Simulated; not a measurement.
# Cu4F8, PBE +U: a self-consistent calculation at fixed positions

Program: an electronic-structure code (development build), plane waves with its own PAW datasets. The cell is strained, with displaced atoms. It was generated, and needn't be a real material.

## Input

Lengths are in Å, energies in eV and positions fractional. Keys for the starting density, mixing and convergence are left out.

```yaml
crystal:
  lattice:
    - [4.689022, 0.016895, 0.012801]
    - [-0.368032, 4.555967, 3.188167]
    - [-0.401453, -4.60359, 3.249825]
  atoms:
    - { symbol: Cu, position: [0.991209, 0.997521, 0.993632] }
    - { symbol: Cu, position: [0.010568, 0.512087, 0.512833] }
    - { symbol: Cu, position: [0.521151, 0.505654, 0.003588] }
    - { symbol: Cu, position: [0.503459, 0.005761, 0.513553] }
    - { symbol: F, position: [0.295152, 0.66503, 0.375121] }
    - { symbol: F, position: [0.292779, 0.165056, 0.871747] }
    - { symbol: F, position: [0.201904, 0.129257, 0.338696] }
    - { symbol: F, position: [0.205618, 0.620407, 0.829287] }
    - { symbol: F, position: [0.690431, 0.823202, 0.129521] }
    - { symbol: F, position: [0.702208, 0.341275, 0.633435] }
    - { symbol: F, position: [0.801522, 0.371098, 0.170076] }
    - { symbol: F, position: [0.799227, 0.862309, 0.676079] }
kpoints:
  mp_grid: { grid: [4, 4, 4], shift: [0.0, 0.5, 0.0] }
magnetization:
  spin_polarized: true
scf:
  occupations: { method: fermi_dirac }
hamiltonian:
  pseudopotentials: { kind: paw }
  xc: pbe
  hubbard:
    projectors: all-electron-ortho-atomic
    sites: [{ species: Cu, l: d, u_eff: 3.71 }]
basis:
  ecutwfc: 420
```

## Result

- Free energy: -32960.9600 eV per cell, -2746.7467 eV per atom (its zero depends on the PAW datasets)
- Energy extrapolated to zero smearing: -32960.9599 eV per cell
- Valence electrons: 132
- k-points at the start of the run: 32
- Spin: collinear
- Total spin moment of the cell: about 0.0 μB

Electrons near each atom are the smooth valence density's integral over a sphere (radii in Å: Cu 1.40, F 0.96). The spheres may overlap, only waves up to 11 Å⁻¹ are summed, and the values aren't ionic charges. The spin moments are the program's own, from other spheres that don't overlap.

| Atom | Electrons | Spin moment, μB |
|---|---|---|
| Cu 1 | 18.81 | -0.73 |
| Cu 2 | 18.98 | -0.73 |
| Cu 3 | 19.07 | 0.72 |
| Cu 4 | 18.73 | 0.74 |
| F 5 | 6.72 | 0.00 |
| F 6 | 6.71 | -0.01 |
| F 7 | 6.70 | 0.01 |
| F 8 | 6.73 | -0.01 |
| F 9 | 6.75 | 0.02 |
| F 10 | 6.72 | 0.01 |
| F 11 | 6.72 | 0.01 |
| F 12 | 6.74 | -0.01 |

Long-wave Fourier components of the smooth valence density, as its integral over the cell times exp(-iG·r), in electrons:

| h k l | d, Å | Re | Im |
|---|---|---|---|
| 0 0 1 | 5.302 | 0.00 | 3.60 |
| 0 1 0 | 5.234 | -1.14 | 1.86 |
| 1 0 0 | 4.657 | 0.01 | 1.97 |
| 0 1 -1 | 4.579 | 0.49 | -0.70 |
| 1 0 -1 | 3.684 | -0.22 | 3.02 |
| 1 -1 0 | 3.648 | 0.47 | -1.18 |
| 1 0 1 | 3.340 | -0.11 | 5.08 |
| 1 1 0 | 3.332 | -0.75 | 0.27 |
| 1 1 -1 | 3.275 | 63.1 | -2.42 |
| 1 -1 1 | 3.256 | 63.1 | -1.42 |
| 0 1 1 | 3.220 | 0.03 | 0.92 |
| 1 -1 -1 | 2.805 | 53.0 | 1.52 |
| 0 1 -2 | 2.773 | -0.35 | -1.48 |
| 0 2 -1 | 2.744 | 0.19 | -0.43 |

This state isn't known to be the ground state.
